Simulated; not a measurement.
# Se12H4, LDA: a self-consistent calculation at fixed positions

Program: an electronic-structure code (development build), plane waves with its own PAW datasets. The cell is a slab in vacuum. It was generated, and needn't be a real material.

## Input

Lengths are in Å, energies in eV and positions fractional. Keys for the starting density, mixing and convergence are left out.

```yaml
crystal:
  lattice:
    - [9.350822, 0.0, 0.0]
    - [-0.377282, -10.498047, 0.0]
    - [0.0, 0.0, 20.23091952]
  atoms:
    - { symbol: Se, position: [0.971351, 0.204035, 0.42151144] }
    - { symbol: Se, position: [0.896004, 0.763409, 0.48860612] }
    - { symbol: Se, position: [0.714691, 0.078184, 0.52783011] }
    - { symbol: Se, position: [0.947507, 0.8471, 0.57310832] }
    - { symbol: Se, position: [0.527143, 0.311624, 0.49081393] }
    - { symbol: Se, position: [0.374168, 0.659419, 0.42381674] }
    - { symbol: Se, position: [0.714336, 0.352958, 0.4905923] }
    - { symbol: Se, position: [0.177152, 0.626402, 0.42488189] }
    - { symbol: Se, position: [0.781749, 0.347165, 0.57985103] }
    - { symbol: Se, position: [0.887663, 0.606799, 0.53681515] }
    - { symbol: H, position: [0.689066, 0.381266, 0.42014897] }
    - { symbol: H, position: [0.204129, 0.59859, 0.49853398] }
    - { symbol: Se, position: [0.554555, 0.130948, 0.49393852] }
    - { symbol: Se, position: [0.312116, 0.841729, 0.42352668] }
    - { symbol: H, position: [0.182678, 0.062344, 0.53091293] }
    - { symbol: H, position: [0.485013, 0.8569, 0.57188331] }
kpoints:
  mp_grid: { grid: [2, 2, 1], shift: [0.5, 0.5, 0.0] }
magnetization:
  spin_polarized: false
scf:
  occupations: { method: fermi_dirac }
  lower_state_search: "off"
hamiltonian:
  pseudopotentials: { kind: paw }
  xc: lda
efield:
  axis: 3
  dipole_correction: true
basis:
  ecutwfc: 420
```

## Result

- Free energy: -64624.0660 eV per cell, -4039.0041 eV per atom (its zero depends on the PAW datasets)
- Energy extrapolated to zero smearing: -64623.7810 eV per cell
- Valence electrons: 196
- k-points at the start of the run: 2
- Spin: not polarised

Electrons near each atom are the smooth valence density's integral over a sphere (radii in Å: Se 1.40, H 0.66). The spheres may overlap, only waves up to 11 Å⁻¹ are summed, and the values aren't ionic charges.

| Atom | Electrons |
|---|---|
| Se 1 | 14.58 |
| Se 2 | 16.12 |
| Se 3 | 16.20 |
| Se 4 | 15.36 |
| Se 5 | 16.86 |
| Se 6 | 16.29 |
| Se 7 | 17.18 |
| Se 8 | 15.95 |
| Se 9 | 15.56 |
| Se 10 | 15.60 |
| H 11 | 0.67 |
| H 12 | 0.63 |
| Se 13 | 17.02 |
| Se 14 | 15.31 |
| H 15 | 0.41 |
| H 16 | 0.44 |

Long-wave Fourier components of the smooth valence density, as its integral over the cell times exp(-iG·r), in electrons:

| h k l | d, Å | Re | Im |
|---|---|---|---|
| 0 0 1 | 20.231 | -182 | -11.7 |
| 0 1 0 | 10.498 | -7.79 | 2.19 |
| 0 0 2 | 10.116 | 145 | 19.6 |
| 1 0 0 | 9.345 | 9.82 | 39.4 |
| 0 1 1 | 9.318 | 14.6 | 3.11 |
| 0 1 -1 | 9.318 | -0.96 | -3.05 |
| 1 0 1 | 8.483 | -34.9 | -32.3 |
| 1 0 -1 | 8.483 | 20.7 | -47.8 |
| 0 1 2 | 7.284 | -17.3 | -11.7 |
| 0 1 -2 | 7.284 | 8.84 | -0.41 |
| 1 -1 0 | 7.108 | -54.6 | -30.2 |
| 1 0 2 | 6.864 | 48.2 | 27.5 |
| 1 0 -2 | 6.864 | -48.6 | 55.5 |
| 1 1 0 | 6.859 | 45.5 | 33.0 |

This state isn't known to be the ground state.
